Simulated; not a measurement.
# Ga2K2F8Cd, a composed functional: a self-consistent calculation at fixed positions

Program: an electronic-structure code (development build), plane waves with its own PAW datasets. The cell is a known structure type with other elements put in, at an estimated volume. It was generated, and needn't be a real material.

## Input

Lengths are in Å, energies in eV and positions fractional. Keys for the starting density, mixing and convergence are left out.

```yaml
crystal:
  lattice:
    - [5.595848, 0.0, 0.0]
    - [-2.797924, 4.846148, 0.0]
    - [-2.797924, 1.615379, 7.009766]
  atoms:
    - { symbol: Ga, position: [0.407, 0.593, 0.221] }
    - { symbol: Ga, position: [0.593, 0.407, 0.779] }
    - { symbol: K, position: [0.206, 0.794, 0.618] }
    - { symbol: K, position: [0.794, 0.206, 0.382] }
    - { symbol: F, position: [0.33, 0.67, 0.99] }
    - { symbol: F, position: [0.67, 0.33, 0.01] }
    - { symbol: Cd, position: [0.0, 0.0, 0.0] }
    - { symbol: F, position: [0.277, 0.723, 0.293] }
    - { symbol: F, position: [0.277, 0.261, 0.293] }
    - { symbol: F, position: [0.739, 0.723, 0.293] }
    - { symbol: F, position: [0.723, 0.277, 0.707] }
    - { symbol: F, position: [0.261, 0.277, 0.707] }
    - { symbol: F, position: [0.723, 0.739, 0.707] }
kpoints:
  mp_grid: { grid: [4, 4, 3], shift: [0.5, 0.5, 0.0] }
magnetization:
  spin_polarized: false
scf:
  occupations: { method: fermi_dirac }
  lower_state_search: "off"
hamiltonian:
  pseudopotentials: { kind: paw }
  xc:
    exchange: { pbe: { weight: 1.0, kappa: 0.611, mu: 0.1818 } }
    correlation: { pbe: { weight: 1.0, beta: 0.0794 } }
basis:
  ecutwfc: 420
```

## Result

- Free energy: -25213.9692 eV per cell, -1939.5361 eV per atom (its zero depends on the PAW datasets)
- Energy extrapolated to zero smearing: -25213.9692 eV per cell
- Valence electrons: 120
- k-points at the start of the run: 16
- Spin: not polarised

Electrons near each atom are the smooth valence density's integral over a sphere (radii in Å: Ga 1.40, K 1.40, F 0.96, Cd 1.40). The spheres may overlap, only waves up to 11 Å⁻¹ are summed, and the values aren't ionic charges.

| Atom | Electrons |
|---|---|
| Ga 1 | 17.27 |
| Ga 2 | 17.27 |
| K 3 | 7.82 |
| K 4 | 7.82 |
| F 5 | 6.85 |
| F 6 | 6.85 |
| Cd 7 | 18.70 |
| F 8 | 6.90 |
| F 9 | 6.90 |
| F 10 | 6.90 |
| F 11 | 6.90 |
| F 12 | 6.90 |
| F 13 | 6.90 |

Long-wave Fourier components of the smooth valence density, as its integral over the cell times exp(-iG·r), in electrons:

| h k l | d, Å | Re | Im |
|---|---|---|---|
| 0 0 1 | 7.010 | 14.1 | 0.00 |
| 0 1 0 | 4.722 | -8.71 | 0.00 |
| 1 0 0 | 4.722 | -8.71 | 0.00 |
| 1 -1 -1 | 4.722 | -8.71 | 0.00 |
| 0 1 1 | 4.401 | 19.9 | 0.00 |
| 1 0 -1 | 4.401 | 19.9 | 0.00 |
| 1 -1 0 | 4.401 | 19.9 | 0.00 |
| 0 1 -1 | 3.563 | -8.17 | 0.00 |
| 1 0 1 | 3.563 | -8.17 | 0.00 |
| 1 -1 -2 | 3.563 | -8.17 | 0.00 |
| 0 0 2 | 3.505 | -20.6 | 0.00 |
| 0 1 2 | 3.176 | 34.0 | 0.00 |
| 1 0 -2 | 3.176 | 34.0 | 0.00 |
| 1 -1 1 | 3.176 | 34.0 | 0.00 |

This state isn't known to be the ground state.
